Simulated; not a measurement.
# TeRh3O6, PBE: a self-consistent calculation at fixed positions

Program: an electronic-structure code (development build), plane waves with its own PAW datasets. The cell is a known structure type with other elements put in, at an estimated volume. It was generated, and needn't be a real material.

## Input

Lengths are in Å, energies in eV and positions fractional. Keys for the starting density, mixing and convergence are left out.

```yaml
crystal:
  lattice:
    - [2.583267, 4.474346, 0.0]
    - [-2.583267, 4.474346, 0.0]
    - [-2.583267, 1.491445, 4.640951]
  atoms:
    - { symbol: Te, position: [0.70847, 0.58306, 0.12551] }
    - { symbol: Rh, position: [0.50655, 0.9869, 0.51975] }
    - { symbol: Rh, position: [0.2144, 0.5712, 0.6432] }
    - { symbol: Rh, position: [0.01272, 0.97456, 0.03806] }
    - { symbol: O, position: [0.9143, 0.4711, 0.8535] }
    - { symbol: O, position: [0.6146, 0.0608, 0.8535] }
    - { symbol: O, position: [0.3246, 0.7611, 0.8535] }
    - { symbol: O, position: [0.4383, 0.7511, 0.3359] }
    - { symbol: O, position: [0.8106, 0.1024, 0.3359] }
    - { symbol: O, position: [0.087, 0.4747, 0.3359] }
kpoints:
  mp_grid: { grid: [4, 5, 4], shift: [0.0, 0.0, 0.5] }
magnetization:
  spin_polarized: false
scf:
  occupations: { method: fermi_dirac, width: 0.1475 }
  lower_state_search: "off"
hamiltonian:
  pseudopotentials: { kind: paw }
  xc: pbe
basis:
  ecutwfc: 420
```

## Result

- Free energy: -29581.4077 eV per cell, -2958.1408 eV per atom (its zero depends on the PAW datasets)
- Energy extrapolated to zero smearing: -29581.1866 eV per cell
- Valence electrons: 103
- k-points at the start of the run: 40
- Spin: not polarised

Electrons near each atom are the smooth valence density's integral over a sphere (radii in Å: Te 1.40, Rh 1.40, O 0.95). The spheres may overlap, only waves up to 11 Å⁻¹ are summed, and the values aren't ionic charges.

| Atom | Electrons |
|---|---|
| Te 1 | 15.20 |
| Rh 2 | 16.49 |
| Rh 3 | 16.43 |
| Rh 4 | 16.63 |
| O 5 | 5.76 |
| O 6 | 5.76 |
| O 7 | 5.76 |
| O 8 | 5.76 |
| O 9 | 5.76 |
| O 10 | 5.76 |

Long-wave Fourier components of the smooth valence density, as its integral over the cell times exp(-iG·r), in electrons:

| h k l | d, Å | Re | Im |
|---|---|---|---|
| 0 0 1 | 4.641 | 1.20 | -0.37 |
| 0 1 1 | 4.260 | -0.34 | -0.56 |
| 1 0 0 | 4.260 | -0.35 | -0.58 |
| 1 1 0 | 4.260 | -0.35 | 0.58 |
| 0 1 0 | 3.764 | 3.23 | 17.1 |
| 1 0 -1 | 3.764 | 3.23 | 17.1 |
| 1 1 1 | 3.764 | 3.23 | -17.1 |
| 1 1 -1 | 2.747 | 27.2 | -8.76 |
| 0 1 2 | 2.747 | 27.2 | 8.75 |
| 1 0 1 | 2.747 | 27.2 | 8.76 |
| 1 -1 -1 | 2.583 | 24.7 | -0.24 |
| 1 2 1 | 2.583 | 24.7 | -0.25 |
| 2 1 0 | 2.583 | 24.7 | 0.25 |
| 0 1 -1 | 2.364 | 0.89 | 3.19 |

This state isn't known to be the ground state.
